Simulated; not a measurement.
# Ba2S6Ta2, a composed functional: a self-consistent calculation at fixed positions

Program: an electronic-structure code (development build), plane waves with its own PAW datasets. The cell is a crystal's, with a point defect. It was generated, and needn't be a real material.

## Input

Lengths are in Å, energies in eV and positions fractional. Keys for the starting density, mixing and convergence are left out.

```yaml
crystal:
  lattice:
    - [7.004206, -0.001567, -0.003668]
    - [-3.50346, 6.076476, 0.004266]
    - [-0.003077, 0.002356, 5.874909]
  atoms:
    - { symbol: Ba, position: [0.347767, 0.704418, 0.729795] }
    - { symbol: Ba, position: [0.656744, 0.337744, 0.241075] }
    - { symbol: S, position: [0.165563, 0.314472, 0.255205] }
    - { symbol: S, position: [0.83565, 0.17398, 0.737143] }
    - { symbol: S, position: [0.715372, 0.887259, 0.249127] }
    - { symbol: S, position: [0.808015, 0.710914, 0.76177] }
    - { symbol: Ta, position: [0.147582, 0.835115, 0.230838] }
    - { symbol: S, position: [0.325622, 0.16802, 0.752624] }
    - { symbol: S, position: [0.039452, 0.009343, 0.998168] }
    - { symbol: Ta, position: [0.997437, 0.027129, 0.498922] }
kpoints:
  mp_grid: { grid: [3, 3, 3], shift: [0.5, 0.5, 0.0] }
magnetization:
  spin_polarized: false
scf:
  occupations: { method: gaussian, width: 0.0104 }
  lower_state_search: "off"
hamiltonian:
  pseudopotentials: { kind: paw }
  xc:
    exchange: { pbe: { weight: 1.0, kappa: 0.943, mu: 0.2743 } }
    correlation: lda
total_charge: 2
basis:
  ecutwfc: 420
```

## Result

- Free energy: -37941.6372 eV per cell, -3794.1637 eV per atom (its zero depends on the PAW datasets)
- Energy extrapolated to zero smearing: -37941.6365 eV per cell
- Valence electrons: 80
- k-points at the start of the run: 14
- Spin: not polarised

Electrons near each atom are the smooth valence density's integral over a sphere (radii in Å: Ba 1.40, S 1.32, Ta 1.40). The spheres may overlap, only waves up to 11 Å⁻¹ are summed, and the values aren't ionic charges.

| Atom | Electrons |
|---|---|
| Ba 1 | 7.28 |
| Ba 2 | 7.28 |
| S 3 | 5.43 |
| S 4 | 5.34 |
| S 5 | 5.41 |
| S 6 | 5.29 |
| Ta 7 | 11.23 |
| S 8 | 5.33 |
| S 9 | 5.63 |
| Ta 10 | 11.57 |

Long-wave Fourier components of the smooth valence density, as its integral over the cell times exp(-iG·r), in electrons:

| h k l | d, Å | Re | Im |
|---|---|---|---|
| 0 1 0 | 6.076 | 20.3 | 2.51 |
| 1 -1 0 | 6.069 | 13.0 | -4.02 |
| 1 0 0 | 6.067 | 17.1 | -4.22 |
| 0 0 1 | 5.875 | -5.13 | -5.57 |
| 0 1 1 | 4.225 | -4.73 | 0.12 |
| 1 -1 -1 | 4.224 | 3.65 | -5.89 |
| 0 1 -1 | 4.222 | -4.35 | 3.82 |
| 1 0 -1 | 4.222 | -3.23 | 3.84 |
| 1 0 1 | 4.219 | -5.82 | -6.02 |
| 1 -1 1 | 4.218 | -13.1 | -3.67 |
| 1 -2 0 | 3.507 | 8.33 | 2.84 |
| 1 1 0 | 3.506 | 17.5 | -0.97 |
| 2 -1 0 | 3.502 | 7.67 | 0.97 |
| 0 2 0 | 3.038 | -5.59 | 3.48 |

This state isn't known to be the ground state.
